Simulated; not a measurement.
# Nb2H4, PBE: a self-consistent calculation at fixed positions

Program: an electronic-structure code (development build), plane waves with its own PAW datasets. The cell is strained, with displaced atoms. It was generated, and needn't be a real material.

## Input

Lengths are in Å, energies in eV and positions fractional. Keys for the starting density, mixing and convergence are left out.

```yaml
crystal:
  lattice:
    - [-2.295052, 0.02222, 2.304356]
    - [2.275599, -0.002206, 2.284903]
    - [-0.024427, 4.568222, 0.020014]
  atoms:
    - { symbol: Nb, position: [0.98285, 0.992979, 0.992916] }
    - { symbol: Nb, position: [0.544087, 0.53755, 0.548585] }
    - { symbol: H, position: [0.986603, 0.514516, 0.244841] }
    - { symbol: H, position: [0.524326, 0.941318, 0.764206] }
    - { symbol: H, position: [0.035685, 0.499592, 0.768942] }
    - { symbol: H, position: [0.505986, 0.951354, 0.251386] }
kpoints:
  mp_grid: { grid: [6, 6, 4], shift: [0.5, 0.5, 0.5] }
magnetization:
  spin_polarized: false
scf:
  occupations: { method: fermi_dirac }
  lower_state_search: "off"
hamiltonian:
  pseudopotentials: { kind: paw }
  xc: pbe
basis:
  ecutwfc: 420
```

## Result

- Free energy: -9168.6582 eV per cell, -1528.1097 eV per atom (its zero depends on the PAW datasets)
- Energy extrapolated to zero smearing: -9168.6133 eV per cell
- Valence electrons: 30
- k-points at the start of the run: 72
- Spin: not polarised

Electrons near each atom are the smooth valence density's integral over a sphere (radii in Å: Nb 1.40, H 0.66). The spheres may overlap, only waves up to 11 Å⁻¹ are summed, and the values aren't ionic charges.

| Atom | Electrons |
|---|---|
| Nb 1 | 11.58 |
| Nb 2 | 11.62 |
| H 3 | 0.72 |
| H 4 | 0.85 |
| H 5 | 0.79 |
| H 6 | 0.72 |

Long-wave Fourier components of the smooth valence density, as its integral over the cell times exp(-iG·r), in electrons:

| h k l | d, Å | Re | Im |
|---|---|---|---|
| 0 0 1 | 4.568 | 0.63 | 3.36 |
| 1 0 0 | 3.252 | 0.22 | 2.91 |
| 0 1 0 | 3.225 | 0.13 | 2.64 |
| 1 0 1 | 2.667 | 10.8 | -2.36 |
| 0 1 -1 | 2.636 | 11.5 | 0.42 |
| 0 1 1 | 2.633 | 10.6 | -2.46 |
| 1 0 -1 | 2.632 | 11.4 | 0.55 |
| 1 1 0 | 2.295 | 6.71 | -1.76 |
| 1 -1 0 | 2.285 | 7.43 | 0.60 |
| 0 0 2 | 2.284 | 6.41 | -2.10 |
| 1 1 1 | 2.058 | 0.92 | 3.62 |
| 1 -1 1 | 2.053 | -0.18 | 1.80 |
| 1 1 -1 | 2.043 | 0.06 | 1.25 |
| 1 -1 -1 | 2.035 | 0.30 | -0.94 |

This state isn't known to be the ground state.
